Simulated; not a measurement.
# P2, PBE0: a self-consistent calculation at fixed positions

Program: an electronic-structure code (development build), plane waves with its own PAW datasets. The cell is a known structure type with other elements put in, at an estimated volume. It was generated, and needn't be a real material.

## Input

Lengths are in Å, energies in eV and positions fractional. Keys for the starting density, mixing and convergence are left out.

```yaml
crystal:
  lattice:
    - [1.782493, 3.087362, 0.0]
    - [-1.782493, 3.087362, 0.0]
    - [0.0, -2.058242, 3.30015]
  atoms:
    - { symbol: P, position: [0.22764, 0.22764, 0.68292] }
    - { symbol: P, position: [0.77236, 0.77236, 0.31708] }
kpoints:
  mp_grid: { grid: [4, 4, 4], shift: [0, 0, 0] }
magnetization:
  spin_polarized: false
scf:
  occupations: { method: fermi_dirac }
hamiltonian:
  pseudopotentials: { kind: paw }
  xc: pbe0
basis:
  ecutwfc: 420
```

## Result

The hybrid ran on the mesh above. Its free energy and density were then corrected to a 6×6×5 mesh, by adding the change that a PBE run showed between the two meshes.

- Free energy: -1512.2280 eV per cell, -756.1140 eV per atom (its zero depends on the PAW datasets)
- Valence electrons: 10
- k-points at the start of the run: 13
- Spin: not polarised

Electrons near each atom are the smooth valence density's integral over a sphere (radii in Å: P 1.39). The spheres may overlap, only waves up to 11 Å⁻¹ are summed, and the values aren't ionic charges.

| Atom | Electrons |
|---|---|
| P 1 | 4.43 |
| P 2 | 4.43 |

Long-wave Fourier components of the smooth valence density, as its integral over the cell times exp(-iG·r), in electrons:

| h k l | d, Å | Re | Im |
|---|---|---|---|
| 0 0 1 | 3.300 | -1.61 | 0.00 |
| 1 1 -1 | 2.947 | 0.46 | 0.00 |
| 0 1 0 | 2.947 | 0.45 | 0.00 |
| 1 0 0 | 2.947 | 0.45 | 0.00 |
| 1 1 0 | 2.620 | -2.33 | 0.00 |
| 0 1 -1 | 2.620 | -2.33 | 0.00 |
| 1 0 -1 | 2.620 | -2.33 | 0.00 |
| 1 1 -2 | 1.931 | 0.32 | 0.00 |
| 1 0 1 | 1.931 | 0.32 | 0.00 |
| 0 1 1 | 1.931 | 0.32 | 0.00 |
| 2 1 -1 | 1.782 | 0.09 | 0.00 |
| 1 2 -1 | 1.782 | 0.09 | 0.00 |
| 1 -1 0 | 1.782 | 0.10 | 0.00 |
| 0 1 -2 | 1.667 | -0.14 | 0.00 |

This state isn't known to be the ground state.
